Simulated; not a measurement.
# Ni2Ir2As2, PBE: a self-consistent calculation at fixed positions

Program: an electronic-structure code (development build), plane waves with its own PAW datasets. The cell is a known structure type with other elements put in, then strained and with its atoms displaced. It was generated, and needn't be a real material.

## Input

Lengths are in Å, energies in eV and positions fractional. Keys for the starting density, mixing and convergence are left out.

```yaml
crystal:
  lattice:
    - [3.59625, 0.00147, 0.000761]
    - [0.00147, 3.597775, -0.002441]
    - [0.001315, -0.004219, 6.224776]
  atoms:
    - { symbol: Ni, position: [0.988406, 0.008884, 0.999607] }
    - { symbol: Ni, position: [0.503659, 0.50065, 0.999497] }
    - { symbol: Ir, position: [0.98312, 0.505923, 0.752772] }
    - { symbol: Ir, position: [0.507982, 0.003525, 0.24866] }
    - { symbol: As, position: [0.006286, 0.503302, 0.356716] }
    - { symbol: As, position: [0.507408, 0.011305, 0.650667] }
kpoints:
  mp_grid: { grid: [5, 5, 3], shift: [0.5, 0.5, 0.0] }
magnetization:
  spin_polarized: false
scf:
  occupations: { method: fermi_dirac }
  lower_state_search: "off"
hamiltonian:
  pseudopotentials: { kind: paw }
  xc: pbe
basis:
  ecutwfc: 420
```

## Result

- Free energy: -45260.7132 eV per cell, -7543.4522 eV per atom (its zero depends on the PAW datasets)
- Energy extrapolated to zero smearing: -45260.6459 eV per cell
- Valence electrons: 100
- k-points at the start of the run: 38
- Spin: not polarised

Electrons near each atom are the smooth valence density's integral over a sphere (radii in Å: Ni 1.38, Ir 1.40, As 1.40). The spheres may overlap, only waves up to 11 Å⁻¹ are summed, and the values aren't ionic charges.

| Atom | Electrons |
|---|---|
| Ni 1 | 18.40 |
| Ni 2 | 18.40 |
| Ir 3 | 16.43 |
| Ir 4 | 16.38 |
| As 5 | 14.28 |
| As 6 | 14.29 |

Long-wave Fourier components of the smooth valence density, as its integral over the cell times exp(-iG·r), in electrons:

| h k l | d, Å | Re | Im |
|---|---|---|---|
| 0 0 1 | 6.225 | 17.7 | 0.47 |
| 0 1 0 | 3.598 | -0.05 | -1.14 |
| 1 0 0 | 3.596 | -0.08 | 3.31 |
| 0 1 -1 | 3.117 | 0.13 | 3.93 |
| 1 0 1 | 3.115 | -1.61 | 5.58 |
| 1 0 -1 | 3.113 | 0.97 | -2.93 |
| 0 1 1 | 3.113 | 0.43 | -4.76 |
| 0 0 2 | 3.112 | 1.55 | 0.60 |
| 1 1 0 | 2.545 | -9.27 | 1.47 |
| 1 -1 0 | 2.542 | -9.38 | 0.36 |
| 1 1 -1 | 2.356 | 32.9 | -0.87 |
| 0 1 -2 | 2.355 | -0.02 | 15.8 |
| 1 1 1 | 2.355 | 34.2 | -1.14 |
| 1 -1 1 | 2.355 | 35.0 | 1.21 |

This state isn't known to be the ground state.
